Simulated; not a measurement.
# Pt, PBE: a self-consistent calculation at fixed positions

Program: an electronic-structure code (development build), plane waves with its own PAW datasets. The system is an isolated atom, molecule or cluster in a periodic box.

## Input

Lengths are in Å, energies in eV and positions fractional. Keys for the starting density, mixing and convergence are left out.

```yaml
crystal:
  lattice:
    - [10.358253, 0.0, 0.0]
    - [0.0, 10.653169, 0.0]
    - [0.0, 0.0, 10.490586]
  atoms:
    - { symbol: Pt, position: [0.5, 0.5, 0.5], spin: 2.0 }
kpoints:
  mp_grid: { grid: [1, 1, 1], shift: [0.0, 0.0, 0.0] }
magnetization:
  spin_polarized: true
scf:
  occupations: { method: fermi_dirac }
hamiltonian:
  pseudopotentials: { kind: paw }
  xc: pbe
basis:
  ecutwfc: 420
```

## Result

- Free energy: -12517.6372 eV per cell, -12517.6372 eV per atom (its zero depends on the PAW datasets)
- Energy extrapolated to zero smearing: -12517.5066 eV per cell
- Valence electrons: 18
- k-points at the start of the run: 1
- Spin: collinear
- Total spin moment of the cell: about 2.0 μB

Electrons near each atom are the smooth valence density's integral over a sphere (radii in Å: Pt 1.40). The spheres may overlap, only waves up to 11 Å⁻¹ are summed, and the values aren't ionic charges. The spin moments are the program's own, from other spheres that don't overlap.

| Atom | Electrons | Spin moment, μB |
|---|---|---|
| Pt 1 | 16.45 | 1.99 |

Long-wave Fourier components of the smooth valence density, as its integral over the cell times exp(-iG·r), in electrons:

| h k l | d, Å | Re | Im |
|---|---|---|---|
| 0 1 0 | 10.653 | -17.2 | 0.00 |
| 0 0 1 | 10.491 | -17.2 | 0.00 |
| 1 0 0 | 10.358 | -17.1 | 0.00 |
| 0 1 1 | 7.475 | 16.4 | 0.00 |
| 0 1 -1 | 7.475 | 16.4 | 0.00 |
| 1 1 0 | 7.426 | 16.4 | 0.00 |
| 1 -1 0 | 7.426 | 16.4 | 0.00 |
| 1 0 1 | 7.371 | 16.4 | 0.00 |
| 1 0 -1 | 7.371 | 16.4 | 0.00 |
| 1 1 1 | 6.061 | -15.7 | 0.00 |
| 1 1 -1 | 6.061 | -15.7 | 0.00 |
| 1 -1 1 | 6.061 | -15.7 | 0.00 |
| 1 -1 -1 | 6.061 | -15.7 | 0.00 |
| 0 2 0 | 5.327 | 15.1 | 0.00 |

This state isn't known to be the ground state.
